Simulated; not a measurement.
# Li2Mg4Ga2F, a composed functional: a self-consistent calculation at fixed positions

Program: an electronic-structure code (development build), plane waves with its own PAW datasets. The cell is a crystal's, with a point defect. It was generated, and needn't be a real material.

## Input

Lengths are in Å, energies in eV and positions fractional. Keys for the starting density, mixing and convergence are left out.

```yaml
crystal:
  lattice:
    - [-3.358811, 0.006112, 3.353405]
    - [3.354334, -0.005438, 3.348927]
    - [-0.01155, 6.709529, 0.000673]
  atoms:
    - { symbol: Li, position: [0.008582, 0.989258, 0.504053] }
    - { symbol: Li, position: [0.500855, 0.528536, 0.014672] }
    - { symbol: Mg, position: [0.026695, 0.512882, 0.260087] }
    - { symbol: Mg, position: [0.524415, 0.99272, 0.731857] }
    - { symbol: Mg, position: [0.992672, 0.487329, 0.753097] }
    - { symbol: Mg, position: [0.496417, 0.992017, 0.25112] }
    - { symbol: Ga, position: [0.99608, 0.016713, 0.996388] }
    - { symbol: Ga, position: [0.527103, 0.500897, 0.508125] }
    - { symbol: F, position: [0.082416, 0.893555, 0.756156] }
kpoints:
  mp_grid: { grid: [4, 4, 3], shift: [0.0, 0.5, 0.5] }
magnetization:
  spin_polarized: false
scf:
  occupations: { method: fermi_dirac }
  lower_state_search: "off"
hamiltonian:
  pseudopotentials: { kind: paw }
  xc: { exchange: { slater: 0.81, rpw86: 0.19 }, correlation: lyp }
total_charge: 1
basis:
  ecutwfc: 420
```

## Result

- Free energy: -16193.7118 eV per cell, -1799.3013 eV per atom (its zero depends on the PAW datasets)
- Energy extrapolated to zero smearing: -16193.6717 eV per cell
- Valence electrons: 78
- k-points at the start of the run: 24
- Spin: not polarised

Electrons near each atom are the smooth valence density's integral over a sphere (radii in Å: Li 1.40, Mg 1.40, Ga 1.40, F 0.96). The spheres may overlap, only waves up to 11 Å⁻¹ are summed, and the values aren't ionic charges.

| Atom | Electrons |
|---|---|
| Li 1 | 3.21 |
| Li 2 | 2.61 |
| Mg 3 | 8.87 |
| Mg 4 | 8.97 |
| Mg 5 | 9.11 |
| Mg 6 | 8.87 |
| Ga 7 | 12.51 |
| Ga 8 | 11.97 |
| F 9 | 6.81 |

Long-wave Fourier components of the smooth valence density, as its integral over the cell times exp(-iG·r), in electrons:

| h k l | d, Å | Re | Im |
|---|---|---|---|
| 0 0 1 | 6.710 | -1.28 | 7.20 |
| 1 0 0 | 4.746 | 5.46 | -0.92 |
| 0 1 0 | 4.740 | 4.81 | 4.15 |
| 1 0 1 | 3.880 | 16.8 | 3.79 |
| 0 1 -1 | 3.876 | 18.2 | -5.36 |
| 1 0 -1 | 3.870 | 17.3 | -6.81 |
| 0 1 1 | 3.867 | 13.6 | 3.57 |
| 1 -1 0 | 3.357 | -4.52 | -2.84 |
| 0 0 2 | 3.355 | -11.8 | -1.05 |
| 1 1 0 | 3.351 | -0.86 | -0.80 |
| 1 -1 1 | 3.006 | 5.44 | 5.55 |
| 1 1 1 | 2.998 | 1.99 | 6.02 |
| 1 1 -1 | 2.998 | 0.75 | -5.41 |
| 1 -1 -1 | 2.998 | -2.98 | 0.21 |

This state isn't known to be the ground state.
